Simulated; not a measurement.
# MoGa7N8, r2SCAN: a self-consistent calculation at fixed positions

Program: an electronic-structure code (development build), plane waves with its own PAW datasets. The cell is a crystal's, with a point defect. It was generated, and needn't be a real material.

## Input

Lengths are in Å, energies in eV and positions fractional. Keys for the starting density, mixing and convergence are left out.

```yaml
crystal:
  lattice:
    - [0.0, 4.48642057, 4.48642057]
    - [4.48642057, 0.0, 4.48642057]
    - [4.48642057, 4.48642057, 0.0]
  atoms:
    - { symbol: Mo, position: [0.0, 0.0, 0.0], spin: -1.0 }
    - { symbol: Ga, position: [0.0, 0.0, 0.5] }
    - { symbol: Ga, position: [0.0, 0.5, 0.0] }
    - { symbol: Ga, position: [0.0, 0.5, 0.5] }
    - { symbol: Ga, position: [0.5, 0.0, 0.0] }
    - { symbol: Ga, position: [0.5, 0.0, 0.5] }
    - { symbol: Ga, position: [0.5, 0.5, 0.0] }
    - { symbol: Ga, position: [0.5, 0.5, 0.5] }
    - { symbol: "N", position: [0.125, 0.125, 0.125] }
    - { symbol: "N", position: [0.125, 0.125, 0.625] }
    - { symbol: "N", position: [0.125, 0.625, 0.125] }
    - { symbol: "N", position: [0.125, 0.625, 0.625] }
    - { symbol: "N", position: [0.625, 0.125, 0.125] }
    - { symbol: "N", position: [0.625, 0.125, 0.625] }
    - { symbol: "N", position: [0.625, 0.625, 0.125] }
    - { symbol: "N", position: [0.625, 0.625, 0.625] }
kpoints:
  mp_grid: { grid: [4, 4, 4], shift: [0.0, 0.0, 0.0] }
magnetization:
  spin_polarized: true
scf:
  occupations: { method: fermi_dirac, width: 0.0187 }
  lower_state_search: "off"
hamiltonian:
  pseudopotentials: { kind: paw }
  xc: r2scan
basis:
  ecutwfc: 500
total_charge: 1
```

## Result

- Free energy: -34597.8711 eV per cell, -2162.3669 eV per atom (its zero depends on the PAW datasets)
- Valence electrons: 144
- Spin: collinear
- Total spin moment of the cell: about -2.0 μB

Electrons near each atom are the smooth valence density's integral over a sphere (radii in Å: Mo 1.40, Ga 1.40, N 1.02). The spheres may overlap, only waves up to 11 Å⁻¹ are summed, and the values aren't ionic charges. The spin moments are the program's own, from other spheres that don't overlap.

| Atom | Electrons | Spin moment, μB |
|---|---|---|
| Mo 1 | 13.50 | -0.93 |
| Ga 2 | 12.98 | -0.01 |
| Ga 3 | 12.98 | -0.01 |
| Ga 4 | 12.98 | -0.01 |
| Ga 5 | 12.98 | -0.01 |
| Ga 6 | 12.98 | -0.01 |
| Ga 7 | 12.98 | -0.01 |
| Ga 8 | 13.00 | 0.00 |
| N 9 | 5.10 | -0.02 |
| N 10 | 5.10 | -0.02 |
| N 11 | 5.10 | -0.02 |
| N 12 | 5.02 | 0.00 |
| N 13 | 5.10 | -0.02 |
| N 14 | 5.02 | 0.00 |
| N 15 | 5.02 | 0.00 |
| N 16 | 5.02 | 0.00 |

Long-wave Fourier components of the smooth valence density, as its integral over the cell times exp(-iG·r), in electrons:

| h k l | d, Å | Re | Im |
|---|---|---|---|
| 0 0 1 | 5.181 | -0.16 | 0.07 |
| 0 1 0 | 5.181 | -0.16 | 0.07 |
| 1 0 0 | 5.181 | -0.16 | 0.07 |
| 1 1 1 | 5.181 | -0.16 | -0.07 |
| 0 1 1 | 4.486 | -0.35 | 0.00 |
| 1 0 1 | 4.486 | -0.35 | 0.00 |
| 1 1 0 | 4.486 | -0.35 | 0.00 |
| 0 1 -1 | 3.172 | -1.19 | 0.00 |
| 1 0 -1 | 3.172 | -1.19 | 0.00 |
| 1 1 2 | 3.172 | -1.19 | 0.00 |
| 1 -1 0 | 3.172 | -1.19 | 0.00 |
| 1 2 1 | 3.172 | -1.19 | 0.00 |
| 2 1 1 | 3.172 | -1.19 | 0.00 |
| 0 1 2 | 2.705 | -1.63 | -0.02 |

This state isn't known to be the ground state.
